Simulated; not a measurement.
# K2F6RhNa, r2SCAN with spin-orbit coupling: a self-consistent calculation at fixed positions

Program: an electronic-structure code (development build), plane waves with its own PAW datasets. The cell matches entry 1539957 of the Crystallography Open Database, at 1.027 times its volume per atom.

## Input

Lengths are in Å, energies in eV and positions fractional. Keys for the starting density, mixing and convergence are left out.

```yaml
crystal:
  lattice:
    - [0.0, 4.218074, 4.218074]
    - [4.218074, 0.0, 4.218074]
    - [4.218074, 4.218074, 0.0]
  atoms:
    - { symbol: K, position: [0.25, 0.25, 0.25] }
    - { symbol: K, position: [0.75, 0.75, 0.75] }
    - { symbol: F, position: [0.762, 0.238, 0.238] }
    - { symbol: F, position: [0.238, 0.762, 0.238] }
    - { symbol: F, position: [0.238, 0.762, 0.762] }
    - { symbol: F, position: [0.762, 0.238, 0.762] }
    - { symbol: F, position: [0.238, 0.238, 0.762] }
    - { symbol: F, position: [0.762, 0.762, 0.238] }
    - { symbol: Rh, position: [0.0, 0.0, 0.0] }
    - { symbol: Na, position: [0.5, 0.5, 0.5] }
kpoints:
  mp_grid: { grid: [4, 4, 4], shift: [0.0, 0.0, 0.0] }
magnetization:
  noncollinear: true
  spin_orbit: true
scf:
  occupations: { method: fermi_dirac, width: 0.017 }
hamiltonian:
  pseudopotentials: { kind: paw_fr }
  xc: r2scan
basis:
  ecutwfc: 500
```

## Result

- Free energy: -15848.2276 eV per cell, -1584.8228 eV per atom (its zero depends on the PAW datasets)
- Energy extrapolated to zero smearing: -15848.2276 eV per cell
- Valence electrons: 86
- k-points at the start of the run: 8
- Spin: spinor wavefunctions, with every site's spin moment under 0.01 μB

Electrons near each atom are the smooth valence density's integral over a sphere (radii in Å: K 1.40, F 0.96, Rh 1.40, Na 1.40). The spheres may overlap, only waves up to 11 Å⁻¹ are summed, and the values aren't ionic charges.

| Atom | Electrons |
|---|---|
| K 1 | 7.79 |
| K 2 | 7.79 |
| F 3 | 6.73 |
| F 4 | 6.73 |
| F 5 | 6.73 |
| F 6 | 6.73 |
| F 7 | 6.73 |
| F 8 | 6.73 |
| Rh 9 | 16.45 |
| Na 10 | 8.54 |

Long-wave Fourier components of the smooth valence density, as its integral over the cell times exp(-iG·r), in electrons:

| h k l | d, Å | Re | Im |
|---|---|---|---|
| 0 0 1 | 4.871 | 8.94 | 0.00 |
| 0 1 0 | 4.871 | 8.94 | 0.00 |
| 1 0 0 | 4.871 | 8.94 | 0.00 |
| 1 1 1 | 4.871 | 8.94 | 0.00 |
| 0 1 1 | 4.218 | 20.3 | 0.00 |
| 1 0 1 | 4.218 | 20.3 | 0.00 |
| 1 1 0 | 4.218 | 20.3 | 0.00 |
| 0 1 -1 | 2.983 | 16.4 | 0.00 |
| 1 0 -1 | 2.983 | 16.4 | 0.00 |
| 1 1 2 | 2.983 | 16.4 | 0.00 |
| 1 2 1 | 2.983 | 16.4 | 0.00 |
| 1 -1 0 | 2.983 | 16.4 | 0.00 |
| 2 1 1 | 2.983 | 16.4 | 0.00 |
| 0 1 2 | 2.544 | 2.14 | 0.00 |

This state isn't known to be the ground state.
